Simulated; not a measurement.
# Se8Rb2Cu4Ta2, r2SCAN: a self-consistent calculation at fixed positions

Program: an electronic-structure code (development build), plane waves with its own PAW datasets. The cell is a slab in vacuum. It was generated, and needn't be a real material.

## Input

Lengths are in Å, energies in eV and positions fractional. Keys for the starting density, mixing and convergence are left out.

```yaml
crystal:
  lattice:
    - [7.648447, 0.0, 0.0]
    - [0.143292, -10.694994, 0.0]
    - [0.0, 0.0, 12.938728]
  atoms:
    - { symbol: Se, position: [0.762224, 0.713705, 0.319658] }
    - { symbol: Se, position: [0.258618, 0.472169, 0.115907] }
    - { symbol: Rb, position: [0.751806, 0.434112, 0.138002] }
    - { symbol: Rb, position: [0.236975, 0.75948, 0.301839] }
    - { symbol: Cu, position: [0.969839, 0.131344, 0.316075] }
    - { symbol: Cu, position: [0.480122, 0.140254, 0.344629] }
    - { symbol: Cu, position: [0.737211, 0.861608, 0.154932] }
    - { symbol: Cu, position: [0.264488, 0.23676, 0.051661] }
    - { symbol: Ta, position: [0.739804, 0.923833, 0.375418] }
    - { symbol: Ta, position: [0.228738, 0.32126, 0.29356] }
    - { symbol: Se, position: [0.031584, 0.811522, 0.063047] }
    - { symbol: Se, position: [0.477602, 0.814138, 0.053848] }
    - { symbol: Se, position: [0.967446, 0.371703, 0.405789] }
    - { symbol: Se, position: [0.493923, 0.385549, 0.387215] }
    - { symbol: Se, position: [0.73897, 0.082606, 0.215732] }
    - { symbol: Se, position: [0.234651, 0.095834, 0.215017] }
kpoints:
  mp_grid: { grid: [3, 2, 1], shift: [0.5, 0.0, 0.0] }
magnetization:
  spin_polarized: false
scf:
  occupations: { method: fermi_dirac, width: 0.0623 }
  lower_state_search: "off"
hamiltonian:
  pseudopotentials: { kind: paw }
  xc: r2scan
basis:
  ecutwfc: 500
```

## Result

- Free energy: -96793.1378 eV per cell, -6049.5711 eV per atom (its zero depends on the PAW datasets)
- Energy extrapolated to zero smearing: -96793.0804 eV per cell
- Valence electrons: 248
- k-points at the start of the run: 4
- Spin: not polarised

Electrons near each atom are the smooth valence density's integral over a sphere (radii in Å: Se 1.40, Rb 1.40, Cu 1.40, Ta 1.40). The spheres may overlap, only waves up to 11 Å⁻¹ are summed, and the values aren't ionic charges.

| Atom | Electrons |
|---|---|
| Se 1 | 15.08 |
| Se 2 | 14.84 |
| Rb 3 | 7.43 |
| Rb 4 | 7.45 |
| Cu 5 | 18.51 |
| Cu 6 | 18.26 |
| Cu 7 | 18.37 |
| Cu 8 | 18.03 |
| Ta 9 | 10.90 |
| Ta 10 | 10.95 |
| Se 11 | 14.71 |
| Se 12 | 14.73 |
| Se 13 | 14.92 |
| Se 14 | 14.98 |
| Se 15 | 15.08 |
| Se 16 | 15.06 |

Long-wave Fourier components of the smooth valence density, as the integral over the cell of the density times exp(-iG·r), in electrons:

| h k l | d, Å | Re | Im |
|---|---|---|---|
| 0 0 1 | 12.939 | 17.1 | -174 |
| 0 1 0 | 10.695 | 33.2 | -29.2 |
| 0 1 1 | 8.243 | -16.0 | -1.39 |
| 0 1 -1 | 8.243 | 36.2 | 61.4 |
| 1 0 0 | 7.648 | -1.46 | -1.53 |
| 1 0 1 | 6.584 | 7.43 | -29.8 |
| 1 0 -1 | 6.584 | -10.9 | -27.3 |
| 0 0 2 | 6.469 | -32.1 | 8.89 |
| 1 1 0 | 6.261 | -46.2 | 26.6 |
| 1 -1 0 | 6.182 | 45.9 | 25.6 |
| 1 1 1 | 5.636 | 10.7 | 34.2 |
| 1 1 -1 | 5.636 | -31.3 | -25.5 |
| 1 -1 1 | 5.578 | 34.0 | -28.2 |
| 1 -1 -1 | 5.578 | -6.89 | 39.5 |

This state isn't known to be the ground state.
